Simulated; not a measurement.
# RhMn2NiN, r2SCAN: a self-consistent calculation at fixed positions

Program: an electronic-structure code (development build), plane waves with its own PAW datasets. The cell is a crystal's, with a point defect. It was generated, and needn't be a real material.

## Input

Lengths are in Å, energies in eV and positions fractional. Keys for the starting density, mixing and convergence are left out.

```yaml
crystal:
  lattice:
    - [3.83445, -0.012961, 0.009427]
    - [-0.012961, 3.782379, 0.0492]
    - [0.009427, 0.0492, 3.857301]
  atoms:
    - { symbol: Rh, position: [0.011152, 0.058928, 0.919681] }
    - { symbol: Mn, position: [0.029688, 0.518992, 0.459583] }
    - { symbol: Mn, position: [0.46128, 0.982909, 0.466163] }
    - { symbol: Ni, position: [0.500016, 0.465412, 0.047945] }
    - { symbol: "N", position: [0.465545, 0.479891, 0.478312] }
kpoints:
  mp_grid: { grid: [5, 5, 5], shift: [0.0, 0.0, 0.5] }
magnetization:
  spin_polarized: false
scf:
  occupations: { method: fermi_dirac, width: 0.0113 }
  lower_state_search: "off"
hamiltonian:
  pseudopotentials: { kind: paw }
  xc: r2scan
basis:
  ecutwfc: 500
```

## Result

- Free energy: -20450.9843 eV per cell, -4090.1969 eV per atom (its zero depends on the PAW datasets)
- Energy extrapolated to zero smearing: -20450.9820 eV per cell
- Valence electrons: 70
- k-points at the start of the run: 63
- Spin: not polarised

Electrons near each atom are the smooth valence density's integral over a sphere (radii in Å: Rh 1.40, Mn 1.40, Ni 1.38, N 1.02). The spheres may overlap, only waves up to 11 Å⁻¹ are summed, and the values aren't ionic charges.

| Atom | Electrons |
|---|---|
| Rh 1 | 16.35 |
| Mn 2 | 15.55 |
| Mn 3 | 15.33 |
| Ni 4 | 18.61 |
| N 5 | 5.51 |

Long-wave Fourier components of the smooth valence density, as its integral over the cell times exp(-iG·r), in electrons:

| h k l | d, Å | Re | Im |
|---|---|---|---|
| 0 0 1 | 3.856 | -1.36 | -4.33 |
| 1 0 0 | 3.834 | -5.93 | -6.81 |
| 0 1 0 | 3.781 | -6.58 | -5.61 |
| 0 1 1 | 2.735 | 0.17 | 1.46 |
| 1 0 1 | 2.726 | -1.60 | 12.8 |
| 1 0 -1 | 2.712 | -0.18 | -4.44 |
| 1 -1 0 | 2.702 | 5.60 | -0.26 |
| 1 1 0 | 2.683 | 5.85 | -0.71 |
| 0 1 -1 | 2.666 | -2.60 | -16.3 |
| 1 -1 -1 | 2.228 | 32.6 | -3.75 |
| 1 1 1 | 2.225 | 32.1 | 2.29 |
| 1 -1 1 | 2.197 | 28.4 | 3.58 |
| 1 1 -1 | 2.180 | 26.6 | -4.23 |
| 0 0 2 | 1.928 | 26.5 | 6.49 |

This state isn't known to be the ground state.
